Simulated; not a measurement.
# P7Ge7, a composed functional: a self-consistent calculation at fixed positions

Program: an electronic-structure code (development build), plane waves with its own PAW datasets. The cell is a slab in vacuum. It was generated, and needn't be a real material.

## Input

Lengths are in Å, energies in eV and positions fractional. Keys for the starting density, mixing and convergence are left out.

```yaml
crystal:
  lattice:
    - [5.167062, 0.0, 0.0]
    - [-0.005403, -3.791385, 0.0]
    - [0.0, 0.0, 28.79520102]
  atoms:
    - { symbol: P, position: [0.769481, 0.33875, 0.29518808] }
    - { symbol: P, position: [0.288236, 0.77983, 0.35829696] }
    - { symbol: P, position: [0.810231, 0.197749, 0.43007349] }
    - { symbol: P, position: [0.309478, 0.658277, 0.4943936] }
    - { symbol: P, position: [0.821189, 0.085046, 0.56361427] }
    - { symbol: P, position: [0.303869, 0.527753, 0.63304467] }
    - { symbol: P, position: [0.799642, 0.010806, 0.69038058] }
    - { symbol: Ge, position: [0.291814, 0.247142, 0.30615764] }
    - { symbol: Ge, position: [0.799027, 0.67843, 0.37541898] }
    - { symbol: Ge, position: [0.307638, 0.12991, 0.43517022] }
    - { symbol: Ge, position: [0.797487, 0.583829, 0.50142915] }
    - { symbol: Ge, position: [0.261808, 0.017875, 0.56798555] }
    - { symbol: Ge, position: [0.802132, 0.436903, 0.63542932] }
    - { symbol: Ge, position: [0.327997, 0.930134, 0.70481192] }
kpoints:
  mp_grid: { grid: [4, 5, 1], shift: [0.0, 0.0, 0.0] }
magnetization:
  spin_polarized: false
scf:
  occupations: { method: methfessel_paxton, width: 0.2288 }
  lower_state_search: "off"
hamiltonian:
  pseudopotentials: { kind: paw }
  xc: { exchange: b88, correlation: pbe }
efield:
  axis: 3
  dipole_correction: true
basis:
  ecutwfc: 420
```

## Result

- Free energy: -35443.5798 eV per cell, -2531.6843 eV per atom (its zero depends on the PAW datasets)
- Energy extrapolated to zero smearing: -35443.5768 eV per cell
- Valence electrons: 133
- k-points at the start of the run: 11
- Spin: not polarised

Electrons near each atom are the smooth valence density's integral over a sphere (radii in Å: P 1.39, Ge 1.40). The spheres may overlap, only waves up to 11 Å⁻¹ are summed, and the values aren't ionic charges.

| Atom | Electrons |
|---|---|
| P 1 | 4.13 |
| P 2 | 4.58 |
| P 3 | 4.59 |
| P 4 | 4.53 |
| P 5 | 4.56 |
| P 6 | 4.43 |
| P 7 | 4.46 |
| Ge 8 | 12.86 |
| Ge 9 | 12.84 |
| Ge 10 | 12.85 |
| Ge 11 | 12.81 |
| Ge 12 | 12.85 |
| Ge 13 | 12.99 |
| Ge 14 | 12.60 |

Long-wave Fourier components of the smooth valence density, as its integral over the cell times exp(-iG·r), in electrons:

| h k l | d, Å | Re | Im |
|---|---|---|---|
| 0 0 1 | 28.795 | -90.7 | 0.66 |
| 0 0 2 | 14.398 | 10.5 | 0.81 |
| 0 0 3 | 9.598 | 28.3 | -2.70 |
| 0 0 4 | 7.199 | -10.1 | 2.12 |
| 0 0 5 | 5.759 | -14.6 | 0.12 |
| 1 0 0 | 5.167 | -1.77 | -7.67 |
| 1 0 1 | 5.086 | -2.47 | 0.31 |
| 1 0 -1 | 5.086 | -1.06 | 0.97 |
| 1 0 2 | 4.863 | 7.68 | 6.76 |
| 1 0 -2 | 4.863 | 4.83 | 10.7 |
| 0 0 6 | 4.799 | 8.29 | -0.77 |
| 1 0 3 | 4.550 | -2.32 | 1.11 |
| 1 0 -3 | 4.550 | -3.47 | -8.06 |
| 1 0 4 | 4.198 | -10.6 | -14.4 |

This state isn't known to be the ground state.
